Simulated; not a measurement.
# MgAlF5, r2SCAN: a self-consistent calculation at fixed positions

Program: an electronic-structure code (development build), plane waves with its own PAW datasets. The cell is disordered. It was generated, and needn't be a real material.

## Input

Lengths are in Å, energies in eV and positions fractional. Keys for the starting density, mixing and convergence are left out.

```yaml
crystal:
  lattice:
    - [4.156436, 1.386628, 0.216574]
    - [-0.57315, 4.632238, 0.430717]
    - [-0.01862, -0.711744, 3.948127]
  atoms:
    - { symbol: Mg, position: [0.239352, 0.243464, 0.996893] }
    - { symbol: Al, position: [0.535723, 0.815015, 0.449096] }
    - { symbol: F, position: [0.702046, 0.257149, 0.395567] }
    - { symbol: F, position: [0.30439, 0.726418, 0.932752] }
    - { symbol: F, position: [0.792032, 0.996261, 0.907682] }
    - { symbol: F, position: [0.004233, 0.501707, 0.520176] }
    - { symbol: F, position: [0.688656, 0.489711, 0.98113] }
kpoints:
  mp_grid: { grid: [4, 4, 5], shift: [0.5, 0.5, 0.0] }
magnetization:
  spin_polarized: false
scf:
  occupations: { method: fermi_dirac }
  lower_state_search: "off"
hamiltonian:
  pseudopotentials: { kind: paw }
  xc: r2scan
total_charge: -1
basis:
  ecutwfc: 500
```

## Result

- Free energy: -6507.8559 eV per cell, -929.6937 eV per atom (its zero depends on the PAW datasets)
- Energy extrapolated to zero smearing: -6507.8188 eV per cell
- Valence electrons: 49
- k-points at the start of the run: 40
- Spin: not polarised

Electrons near each atom are the smooth valence density's integral over a sphere (radii in Å: Mg 1.40, Al 1.40, F 0.96). The spheres may overlap, only waves up to 11 Å⁻¹ are summed, and the values aren't ionic charges.

| Atom | Electrons |
|---|---|
| Mg 1 | 8.63 |
| Al 2 | 1.61 |
| F 3 | 6.71 |
| F 4 | 6.76 |
| F 5 | 6.73 |
| F 6 | 6.73 |
| F 7 | 6.80 |

Long-wave Fourier components of the smooth valence density, as its integral over the cell times exp(-iG·r), in electrons:

| h k l | d, Å | Re | Im |
|---|---|---|---|
| 0 1 0 | 4.576 | -6.72 | -7.28 |
| 1 0 0 | 4.297 | 1.11 | 4.23 |
| 0 0 1 | 3.998 | 12.8 | 3.57 |
| 1 1 0 | 3.503 | 1.82 | -0.26 |
| 0 1 -1 | 3.143 | 9.74 | 0.36 |
| 1 0 1 | 2.934 | -3.97 | -4.39 |
| 1 0 -1 | 2.919 | -7.72 | -7.62 |
| 0 1 1 | 2.893 | -1.26 | 3.23 |
| 1 -1 0 | 2.859 | -5.35 | 1.08 |
| 1 1 -1 | 2.716 | 3.65 | -2.48 |
| 1 1 1 | 2.560 | 1.30 | -3.90 |
| 1 -1 1 | 2.389 | 9.57 | 4.15 |
| 0 2 0 | 2.288 | -1.29 | -0.68 |
| 1 -1 -1 | 2.267 | 16.7 | 1.22 |

This state isn't known to be the ground state.
